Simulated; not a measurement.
# SnCl2, a composed functional: a self-consistent calculation at fixed positions

Program: an electronic-structure code (development build), plane waves with its own PAW datasets. The cell is a known structure type with other elements put in, at an estimated volume. It was generated, and needn't be a real material.

## Input

Lengths are in Å, energies in eV and positions fractional. Keys for the starting density, mixing and convergence are left out.

```yaml
crystal:
  lattice:
    - [1.879667, 3.255675, 0.0]
    - [-1.879667, 3.255675, 0.0]
    - [0.0, 0.0, 6.089576]
  atoms:
    - { symbol: Sn, position: [0.0, 0.0, 0.0] }
    - { symbol: Cl, position: [0.3333, 0.3334, 0.25] }
    - { symbol: Cl, position: [0.3334, 0.3333, 0.75] }
kpoints:
  mp_grid: { grid: [6, 6, 3], shift: [0.0, 0.0, 0.0] }
magnetization:
  spin_polarized: false
scf:
  occupations: { method: gaussian, width: 0.0682 }
  lower_state_search: "off"
hamiltonian:
  pseudopotentials: { kind: paw }
  xc: { exchange: { b88: 0.58, rpw86: 0.42 }, correlation: pbe }
basis:
  ecutwfc: 420
```

## Result

- Free energy: -8234.4622 eV per cell, -2744.8207 eV per atom (its zero depends on the PAW datasets)
- Energy extrapolated to zero smearing: -8234.4622 eV per cell
- Valence electrons: 28
- k-points at the start of the run: 34
- Spin: not polarised

Electrons near each atom are the smooth valence density's integral over a sphere (radii in Å: Sn 1.40, Cl 1.28). The spheres may overlap, only waves up to 11 Å⁻¹ are summed, and the values aren't ionic charges.

| Atom | Electrons |
|---|---|
| Sn 1 | 12.20 |
| Cl 2 | 6.29 |
| Cl 3 | 6.29 |

Long-wave Fourier components of the smooth valence density, as its integral over the cell times exp(-iG·r), in electrons:

| h k l | d, Å | Re | Im |
|---|---|---|---|
| 0 0 1 | 6.090 | 11.8 | 0.00 |
| 1 0 0 | 3.256 | 4.74 | -6.84 |
| 0 1 0 | 3.256 | 4.74 | -6.84 |
| 1 1 0 | 3.256 | 4.74 | 6.84 |
| 0 0 2 | 3.045 | 1.06 | 0.00 |
| 0 1 1 | 2.871 | 7.84 | -0.10 |
| 0 1 -1 | 2.871 | 7.84 | -0.10 |
| 1 0 1 | 2.871 | 7.84 | -0.10 |
| 1 0 -1 | 2.871 | 7.84 | -0.10 |
| 1 1 1 | 2.871 | 7.84 | 0.10 |
| 1 1 -1 | 2.871 | 7.84 | 0.10 |
| 1 0 2 | 2.224 | 8.02 | 3.35 |
| 1 0 -2 | 2.224 | 8.02 | 3.35 |
| 0 1 2 | 2.224 | 8.02 | 3.35 |

This state isn't known to be the ground state.
